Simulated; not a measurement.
# C8Sc6CoIr, PBE +U: a self-consistent calculation at fixed positions

Program: an electronic-structure code (development build), plane waves with its own PAW datasets. The cell is a crystal's, with a point defect. It was generated, and needn't be a real material.

## Input

Lengths are in Å, energies in eV and positions fractional. Keys for the starting density, mixing and convergence are left out.

```yaml
crystal:
  lattice:
    - [5.470607, 0.003031, 0.016031]
    - [2.73199, -6.163899, 0.000481]
    - [1.432636, -0.005845, -5.2766]
  atoms:
    - { symbol: C, position: [0.287582, 0.265065, 0.91922] }
    - { symbol: C, position: [0.448793, 0.261523, 0.088939] }
    - { symbol: C, position: [0.710231, 0.740683, 0.086072] }
    - { symbol: C, position: [0.548879, 0.737624, 0.914977] }
    - { symbol: C, position: [0.042079, 0.749326, 0.402911] }
    - { symbol: C, position: [0.212938, 0.749618, 0.578469] }
    - { symbol: C, position: [0.959413, 0.254127, 0.575882] }
    - { symbol: C, position: [0.785099, 0.260559, 0.424358] }
    - { symbol: Sc, position: [0.188144, 0.622409, 0.992968] }
    - { symbol: Sc, position: [0.806442, 0.37834, 0.001259] }
    - { symbol: Sc, position: [0.302316, 0.385892, 0.49407] }
    - { symbol: Sc, position: [0.697652, 0.609556, 0.512329] }
    - { symbol: Sc, position: [0.757922, 0.006398, 0.761201] }
    - { symbol: Sc, position: [0.226831, 0.007305, 0.237788] }
    - { symbol: Co, position: [0.261238, 0.004434, 0.729469], spin: 3.0 }
    - { symbol: Ir, position: [0.72859, 0.002094, 0.264538], spin: 1.0 }
kpoints:
  mp_grid: { grid: [4, 3, 4], shift: [0.5, 0.0, 0.5] }
magnetization:
  spin_polarized: true
scf:
  occupations: { method: fermi_dirac }
  lower_state_search: "off"
hamiltonian:
  pseudopotentials: { kind: paw }
  xc: pbe
  hubbard:
    projectors: all-electron-ortho-atomic
    sites: [{ species: Co, l: d, u: 7.73, j: 0.44 }]
total_charge: 1
basis:
  ecutwfc: 420
```

## Result

- Free energy: -31901.6125 eV per cell, -1993.8508 eV per atom (its zero depends on the PAW datasets)
- Energy extrapolated to zero smearing: -31901.5435 eV per cell
- Valence electrons: 131
- k-points at the start of the run: 24
- Spin: collinear
- Total spin moment of the cell: about 1.3 μB

Electrons near each atom are the smooth valence density's integral over a sphere (radii in Å: C 1.06, Sc 1.40, Co 1.39, Ir 1.40). The spheres may overlap, only waves up to 11 Å⁻¹ are summed, and the values aren't ionic charges. The spin moments are the program's own, from other spheres that don't overlap.

| Atom | Electrons | Spin moment, μB |
|---|---|---|
| C 1 | 4.11 | -0.03 |
| C 2 | 4.19 | 0.00 |
| C 3 | 4.10 | 0.00 |
| C 4 | 4.08 | -0.03 |
| C 5 | 4.08 | 0.00 |
| C 6 | 4.00 | -0.04 |
| C 7 | 4.21 | -0.03 |
| C 8 | 4.21 | 0.00 |
| Sc 9 | 9.90 | -0.01 |
| Sc 10 | 9.88 | -0.01 |
| Sc 11 | 9.89 | -0.02 |
| Sc 12 | 9.91 | -0.02 |
| Sc 13 | 9.93 | 0.00 |
| Sc 14 | 9.97 | -0.01 |
| Co 15 | 16.93 | 1.63 |
| Ir 16 | 16.37 | -0.02 |

Eigenvalues of the Hubbard occupation matrices (spin up; spin down):

- Co 15 3d: 0.89 0.94 0.95 0.96 0.97; 0.05 0.13 0.92 0.93 0.94

Long-wave Fourier components of the smooth valence density, as its integral over the cell times exp(-iG·r), in electrons:

| h k l | d, Å | Re | Im |
|---|---|---|---|
| 0 1 0 | 6.165 | 20.0 | -1.59 |
| 0 0 1 | 5.281 | -2.08 | 1.28 |
| 1 0 0 | 4.860 | -0.53 | -1.36 |
| 1 1 0 | 4.854 | -1.01 | -1.50 |
| 1 1 1 | 4.094 | 15.6 | 1.30 |
| 1 0 1 | 4.093 | 13.4 | 0.36 |
| 0 1 1 | 4.016 | -2.18 | 1.75 |
| 0 1 -1 | 4.006 | -1.20 | -0.87 |
| 1 -1 0 | 3.247 | -0.87 | -2.85 |
| 1 2 0 | 3.242 | -1.51 | -1.99 |
| 1 0 -1 | 3.216 | -13.6 | 0.98 |
| 1 1 -1 | 3.211 | -14.1 | 1.20 |
| 0 2 0 | 3.083 | 19.3 | -1.52 |
| 1 2 1 | 2.985 | -5.76 | 0.48 |

This state isn't known to be the ground state.
